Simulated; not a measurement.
# Au4Gd4S8, PBE: a self-consistent calculation at fixed positions

Program: an electronic-structure code (development build), plane waves with its own PAW datasets. The cell is a known structure type with other elements put in, then strained and with its atoms displaced. It was generated, and needn't be a real material.

## Input

Lengths are in Å, energies in eV and positions fractional. Keys for the starting density, mixing and convergence are left out.

```yaml
crystal:
  lattice:
    - [6.488779, -0.254518, -0.015968]
    - [-0.279034, 6.942139, -0.076965]
    - [-0.99641, -0.034421, 6.784318]
  atoms:
    - { symbol: Au, position: [0.408549, 0.159521, 0.430178] }
    - { symbol: Au, position: [0.557778, 0.665025, 0.065874] }
    - { symbol: Au, position: [0.596405, 0.852036, 0.557138] }
    - { symbol: Au, position: [0.417651, 0.354312, 0.937907] }
    - { symbol: Gd, position: [0.800718, 0.059266, 0.20951] }
    - { symbol: Gd, position: [0.220265, 0.541644, 0.314019] }
    - { symbol: Gd, position: [0.183077, 0.973274, 0.799451] }
    - { symbol: Gd, position: [0.787208, 0.451207, 0.683222] }
    - { symbol: S, position: [0.426541, 0.614331, 0.734512] }
    - { symbol: S, position: [0.607248, 0.124151, 0.765552] }
    - { symbol: S, position: [0.577638, 0.379462, 0.267216] }
    - { symbol: S, position: [0.424989, 0.896191, 0.216184] }
    - { symbol: S, position: [0.06635, 0.244348, 0.475578] }
    - { symbol: S, position: [0.919354, 0.715757, 0.00329] }
    - { symbol: S, position: [0.900394, 0.76883, 0.510869] }
    - { symbol: S, position: [0.071965, 0.269003, 0.996681] }
kpoints:
  mp_grid: { grid: [3, 3, 3], shift: [0.5, 0.0, 0.0] }
magnetization:
  spin_polarized: false
scf:
  occupations: { method: fermi_dirac }
  lower_state_search: "off"
hamiltonian:
  pseudopotentials: { kind: paw }
  xc: pbe
basis:
  ecutwfc: 420
```

## Result

- Free energy: -97127.2641 eV per cell, -6070.4540 eV per atom (its zero depends on the PAW datasets)
- Energy extrapolated to zero smearing: -97125.6301 eV per cell
- Valence electrons: 196
- k-points at the start of the run: 14
- Spin: not polarised

Electrons near each atom are the smooth valence density's integral over a sphere (radii in Å: Au 1.40, Gd 1.40, S 1.32). The spheres may overlap, only waves up to 11 Å⁻¹ are summed, and the values aren't ionic charges.

| Atom | Electrons |
|---|---|
| Au 1 | 18.30 |
| Au 2 | 18.47 |
| Au 3 | 18.36 |
| Au 4 | 18.39 |
| Gd 5 | 15.95 |
| Gd 6 | 15.92 |
| Gd 7 | 15.85 |
| Gd 8 | 15.95 |
| S 9 | 5.75 |
| S 10 | 5.61 |
| S 11 | 5.81 |
| S 12 | 5.82 |
| S 13 | 5.56 |
| S 14 | 5.39 |
| S 15 | 5.67 |
| S 16 | 5.50 |

Long-wave Fourier components of the smooth valence density, as its integral over the cell times exp(-iG·r), in electrons:

| h k l | d, Å | Re | Im |
|---|---|---|---|
| 0 1 0 | 6.925 | -0.55 | -4.11 |
| 0 0 1 | 6.781 | -3.19 | -2.33 |
| 1 0 0 | 6.401 | -40.3 | 0.67 |
| 1 0 -1 | 5.044 | 1.17 | -7.88 |
| 1 -1 0 | 4.904 | 17.6 | 5.63 |
| 0 1 -1 | 4.899 | -13.4 | 1.41 |
| 0 1 1 | 4.792 | -15.0 | 0.67 |
| 1 1 0 | 4.520 | -8.05 | 0.57 |
| 1 0 1 | 4.343 | -4.02 | -0.66 |
| 1 -1 -1 | 4.173 | -9.48 | -1.76 |
| 1 1 -1 | 3.987 | -1.25 | -2.66 |
| 1 -1 1 | 3.800 | 57.8 | 4.54 |
| 1 1 1 | 3.569 | 56.3 | -1.31 |
| 0 2 0 | 3.462 | 9.47 | -1.52 |

This state isn't known to be the ground state.
